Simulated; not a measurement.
# Si8Os6Sc2, a composed functional: a self-consistent calculation at fixed positions

Program: an electronic-structure code (development build), plane waves with its own PAW datasets. The cell is a known structure type with other elements put in, at an estimated volume. It was generated, and needn't be a real material.

## Input

Lengths are in Å, energies in eV and positions fractional. Keys for the starting density, mixing and convergence are left out.

```yaml
crystal:
  lattice:
    - [3.359095, 0.0, 0.0]
    - [1.679547, -6.715798, 0.0]
    - [0.0, 0.0, -11.179524]
  atoms:
    - { symbol: Si, position: [0.646, 0.708, 0.75] }
    - { symbol: Si, position: [0.354, 0.292, 0.25] }
    - { symbol: Os, position: [0.2014, 0.5972, 0.3918] }
    - { symbol: Os, position: [0.7986, 0.4028, 0.8918] }
    - { symbol: Os, position: [0.7986, 0.4028, 0.6082] }
    - { symbol: Os, position: [0.2014, 0.5972, 0.1082] }
    - { symbol: Si, position: [0.368, 0.264, 0.75] }
    - { symbol: Si, position: [0.632, 0.736, 0.25] }
    - { symbol: Sc, position: [0.5, 0.0, 0.0] }
    - { symbol: Sc, position: [0.5, 0.0, 0.5] }
    - { symbol: Si, position: [0.153, 0.694, 0.892] }
    - { symbol: Si, position: [0.847, 0.306, 0.392] }
    - { symbol: Si, position: [0.847, 0.306, 0.108] }
    - { symbol: Si, position: [0.153, 0.694, 0.608] }
    - { symbol: Os, position: [0.0106, 0.9788, 0.75] }
    - { symbol: Os, position: [0.9894, 0.0212, 0.25] }
kpoints:
  mp_grid: { grid: [6, 3, 2], shift: [0.0, 0.0, 0.0] }
magnetization:
  spin_polarized: false
scf:
  occupations: { method: fermi_dirac }
  lower_state_search: "off"
hamiltonian:
  pseudopotentials: { kind: paw }
  xc: { exchange: { b88: 0.32, pbe: 0.68 }, correlation: pbesol }
basis:
  ecutwfc: 420
```

## Result

- Free energy: -77866.3197 eV per cell, -4866.6450 eV per atom (its zero depends on the PAW datasets)
- Energy extrapolated to zero smearing: -77866.0338 eV per cell
- Valence electrons: 150
- k-points at the start of the run: 20
- Spin: not polarised

Electrons near each atom are the smooth valence density's integral over a sphere (radii in Å: Si 1.40, Os 1.40, Sc 1.40). The spheres may overlap, only waves up to 11 Å⁻¹ are summed, and the values aren't ionic charges.

| Atom | Electrons |
|---|---|
| Si 1 | 4.27 |
| Si 2 | 4.27 |
| Os 3 | 14.91 |
| Os 4 | 14.91 |
| Os 5 | 14.91 |
| Os 6 | 14.91 |
| Si 7 | 3.85 |
| Si 8 | 3.85 |
| Sc 9 | 9.42 |
| Sc 10 | 9.42 |
| Si 11 | 3.96 |
| Si 12 | 3.96 |
| Si 13 | 3.96 |
| Si 14 | 3.96 |
| Os 15 | 15.02 |
| Os 16 | 15.02 |

Long-wave Fourier components of the smooth valence density, as its integral over the cell times exp(-iG·r), in electrons:

| h k l | d, Å | Re | Im |
|---|---|---|---|
| 0 1 0 | 6.716 | -5.63 | 0.00 |
| 0 1 1 | 5.757 | 9.50 | 0.00 |
| 0 1 -1 | 5.757 | -9.50 | 0.00 |
| 0 0 2 | 5.590 | -6.26 | 0.00 |
| 0 1 2 | 4.296 | -15.1 | 0.00 |
| 0 1 -2 | 4.296 | -15.1 | 0.00 |
| 0 2 0 | 3.358 | 37.5 | 0.00 |
| 1 0 0 | 3.259 | 17.8 | 0.00 |
| 1 1 0 | 3.259 | 17.8 | 0.00 |
| 0 1 3 | 3.259 | 18.3 | 0.00 |
| 0 1 -3 | 3.259 | -18.3 | 0.00 |
| 0 2 1 | 3.216 | -25.4 | 0.00 |
| 0 2 -1 | 3.216 | 25.4 | 0.00 |
| 1 0 1 | 3.128 | -19.1 | 0.00 |

This state isn't known to be the ground state.
